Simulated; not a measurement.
# Pt2O2Hg, PBE: a self-consistent calculation at fixed positions

Program: an electronic-structure code (development build), plane waves with its own PAW datasets. The cell is a known structure type with other elements put in, then strained and with its atoms displaced. It was generated, and needn't be a real material.

## Input

Lengths are in Å, energies in eV and positions fractional. Keys for the starting density, mixing and convergence are left out.

```yaml
crystal:
  lattice:
    - [0.029306, 3.175256, -0.028592]
    - [3.316833, 0.029306, -0.006346]
    - [1.685434, 1.65799, -6.158579]
  atoms:
    - { symbol: Pt, position: [0.292983, 0.353602, 0.372898] }
    - { symbol: Pt, position: [0.554379, 0.649637, 0.667259] }
    - { symbol: O, position: [0.131413, 0.180324, 0.704973] }
    - { symbol: O, position: [0.796026, 0.881643, 0.30668] }
    - { symbol: Hg, position: [0.010433, 0.955277, 0.982837] }
kpoints:
  mp_grid: { grid: [6, 6, 3], shift: [0.5, 0.0, 0.0] }
magnetization:
  spin_polarized: false
scf:
  occupations: { method: fermi_dirac }
  lower_state_search: "off"
hamiltonian:
  pseudopotentials: { kind: paw }
  xc: pbe
basis:
  ecutwfc: 420
```

## Result

- Free energy: -39982.3896 eV per cell, -7996.4779 eV per atom (its zero depends on the PAW datasets)
- Energy extrapolated to zero smearing: -39982.2981 eV per cell
- Valence electrons: 68
- k-points at the start of the run: 54
- Spin: not polarised

Electrons near each atom are the smooth valence density's integral over a sphere (radii in Å: Pt 1.40, O 0.95, Hg 1.40). The spheres may overlap, only waves up to 11 Å⁻¹ are summed, and the values aren't ionic charges.

| Atom | Electrons |
|---|---|
| Pt 1 | 16.99 |
| Pt 2 | 17.16 |
| O 3 | 5.96 |
| O 4 | 5.61 |
| Hg 5 | 19.41 |

Long-wave Fourier components of the smooth valence density, as its integral over the cell times exp(-iG·r), in electrons:

| h k l | d, Å | Re | Im |
|---|---|---|---|
| 0 0 1 | 6.140 | -4.82 | 4.37 |
| 0 1 1 | 3.205 | 10.8 | 4.62 |
| 0 1 0 | 3.199 | 4.00 | 2.78 |
| 1 0 1 | 3.087 | 14.8 | 0.29 |
| 0 0 2 | 3.070 | -0.54 | 4.81 |
| 1 0 0 | 3.060 | 3.44 | -6.80 |
| 0 1 2 | 2.582 | 19.1 | 2.60 |
| 0 1 -1 | 2.572 | 21.7 | 5.23 |
| 1 0 2 | 2.531 | 19.3 | 4.10 |
| 1 0 -1 | 2.487 | 17.6 | 6.37 |
| 1 1 1 | 2.314 | 29.7 | 7.95 |
| 1 -1 0 | 2.273 | 28.8 | 7.04 |
| 1 1 2 | 2.177 | -6.45 | 0.91 |
| 1 1 0 | 2.154 | 3.62 | 0.49 |

This state isn't known to be the ground state.
